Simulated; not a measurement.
# Ba3Zn2As4, PBE: a self-consistent calculation at fixed positions

Program: an electronic-structure code (development build), plane waves with its own PAW datasets. The cell is a slab in vacuum. It was generated, and needn't be a real material.

## Input

Lengths are in Å, energies in eV and positions fractional. Keys for the starting density, mixing and convergence are left out.

```yaml
crystal:
  lattice:
    - [4.550401, 0.0, 0.0]
    - [0.065948, -7.349508, 0.0]
    - [0.0, 0.0, 22.97014494]
  atoms:
    - { symbol: Ba, position: [0.800154, 0.803413, 0.58966771] }
    - { symbol: Ba, position: [0.809767, 0.661674, 0.39576174] }
    - { symbol: Ba, position: [0.855842, 0.198238, 0.49072298] }
    - { symbol: Zn, position: [0.234944, 0.017843, 0.37004555] }
    - { symbol: Zn, position: [0.287178, 0.422589, 0.62755606] }
    - { symbol: As, position: [0.828405, 0.26219, 0.62995445] }
    - { symbol: As, position: [0.710237, 0.192633, 0.37009972] }
    - { symbol: As, position: [0.232398, 0.9129, 0.48257745] }
    - { symbol: As, position: [0.302459, 0.551281, 0.51031796] }
kpoints:
  mp_grid: { grid: [4, 3, 1], shift: [0.5, 0.5, 0.0] }
magnetization:
  spin_polarized: false
scf:
  occupations: { method: fermi_dirac }
  lower_state_search: "off"
hamiltonian:
  pseudopotentials: { kind: paw }
  xc: pbe
efield:
  axis: 3
  dipole_correction: true
basis:
  ecutwfc: 420
```

## Result

- Free energy: -43914.1557 eV per cell, -4879.3506 eV per atom (its zero depends on the PAW datasets)
- Energy extrapolated to zero smearing: -43914.0760 eV per cell
- Valence electrons: 114
- k-points at the start of the run: 6
- Spin: not polarised

Electrons near each atom are the smooth valence density's integral over a sphere (radii in Å: Ba 1.40, Zn 1.40, As 1.40). The spheres may overlap, only waves up to 11 Å⁻¹ are summed, and the values aren't ionic charges.

| Atom | Electrons |
|---|---|
| Ba 1 | 7.35 |
| Ba 2 | 7.33 |
| Ba 3 | 7.52 |
| Zn 4 | 11.09 |
| Zn 5 | 11.06 |
| As 6 | 13.91 |
| As 7 | 13.96 |
| As 8 | 14.08 |
| As 9 | 13.88 |

Long-wave Fourier components of the smooth valence density, as its integral over the cell times exp(-iG·r), in electrons:

| h k l | d, Å | Re | Im |
|---|---|---|---|
| 0 0 1 | 22.970 | -92.2 | -2.09 |
| 0 0 2 | 11.485 | 41.1 | 2.92 |
| 0 0 3 | 7.657 | 7.27 | -2.33 |
| 0 1 0 | 7.349 | 4.83 | -15.5 |
| 0 1 1 | 7.000 | 0.19 | -10.6 |
| 0 1 -1 | 7.000 | -7.07 | 25.3 |
| 0 1 2 | 6.191 | -4.36 | 35.7 |
| 0 1 -2 | 6.191 | 4.93 | -13.9 |
| 0 0 4 | 5.742 | -26.1 | 1.28 |
| 0 1 3 | 5.302 | 4.73 | -43.1 |
| 0 1 -3 | 5.302 | 0.06 | -8.15 |
| 0 0 5 | 4.594 | 10.5 | -1.02 |
| 1 0 0 | 4.550 | 6.52 | -4.83 |
| 0 1 4 | 4.525 | -1.26 | 28.5 |

This state isn't known to be the ground state.
